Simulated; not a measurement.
# Rh3LuB, a composed functional: a self-consistent calculation at fixed positions

Program: an electronic-structure code (development build), plane waves with its own PAW datasets. The cell is strained, with displaced atoms. It was generated, and needn't be a real material.

## Input

Lengths are in Å, energies in eV and positions fractional. Keys for the starting density, mixing and convergence are left out.

```yaml
crystal:
  lattice:
    - [4.172813, -0.001407, 0.006671]
    - [-0.001407, 4.168888, -0.005231]
    - [0.006671, -0.005231, 4.159507]
  atoms:
    - { symbol: Rh, position: [0.986659, 0.495325, 0.442989] }
    - { symbol: Rh, position: [0.496565, 0.985631, 0.488692] }
    - { symbol: Rh, position: [0.466836, 0.491733, 0.014348] }
    - { symbol: Lu, position: [0.003722, 0.009091, 0.98652] }
    - { symbol: B, position: [0.464777, 0.48863, 0.523216] }
kpoints:
  mp_grid: { grid: [4, 4, 4], shift: [0.0, 0.0, 0.0] }
magnetization:
  spin_polarized: false
scf:
  occupations: { method: tetrahedron }
  lower_state_search: "off"
hamiltonian:
  pseudopotentials: { kind: paw }
  xc: { exchange: r2scan, correlation: pbesol }
basis:
  ecutwfc: 500
```

## Result

- Free energy: -34186.0022 eV per cell, -6837.2004 eV per atom (its zero depends on the PAW datasets)
- Valence electrons: 79
- k-points at the start of the run: 36
- Spin: not polarised

Electrons near each atom are the smooth valence density's integral over a sphere (radii in Å: Rh 1.40, Lu 1.40, B 1.15). The spheres may overlap, only waves up to 11 Å⁻¹ are summed, and the values aren't ionic charges.

| Atom | Electrons |
|---|---|
| Rh 1 | 16.56 |
| Rh 2 | 16.53 |
| Rh 3 | 16.59 |
| Lu 4 | 22.98 |
| B 5 | 3.45 |

Long-wave Fourier components of the smooth valence density, as its integral over the cell times exp(-iG·r), in electrons:

| h k l | d, Å | Re | Im |
|---|---|---|---|
| 1 0 0 | 4.173 | 5.13 | -2.85 |
| 0 1 0 | 4.169 | 4.79 | -1.18 |
| 0 0 1 | 4.160 | 5.62 | -4.81 |
| 1 0 1 | 2.951 | 8.73 | -3.70 |
| 1 -1 0 | 2.950 | 7.60 | 2.60 |
| 1 1 0 | 2.948 | 7.37 | -0.63 |
| 0 1 -1 | 2.948 | 7.06 | -7.24 |
| 1 0 -1 | 2.941 | 8.36 | -2.08 |
| 0 1 1 | 2.941 | 7.06 | 3.04 |
| 1 -1 1 | 2.411 | 38.9 | 5.77 |
| 1 1 1 | 2.406 | 38.5 | 6.85 |
| 1 1 -1 | 2.405 | 38.7 | -1.60 |
| 1 -1 -1 | 2.402 | 38.9 | -2.70 |
| 2 0 0 | 2.086 | 34.2 | 4.01 |

This state isn't known to be the ground state.
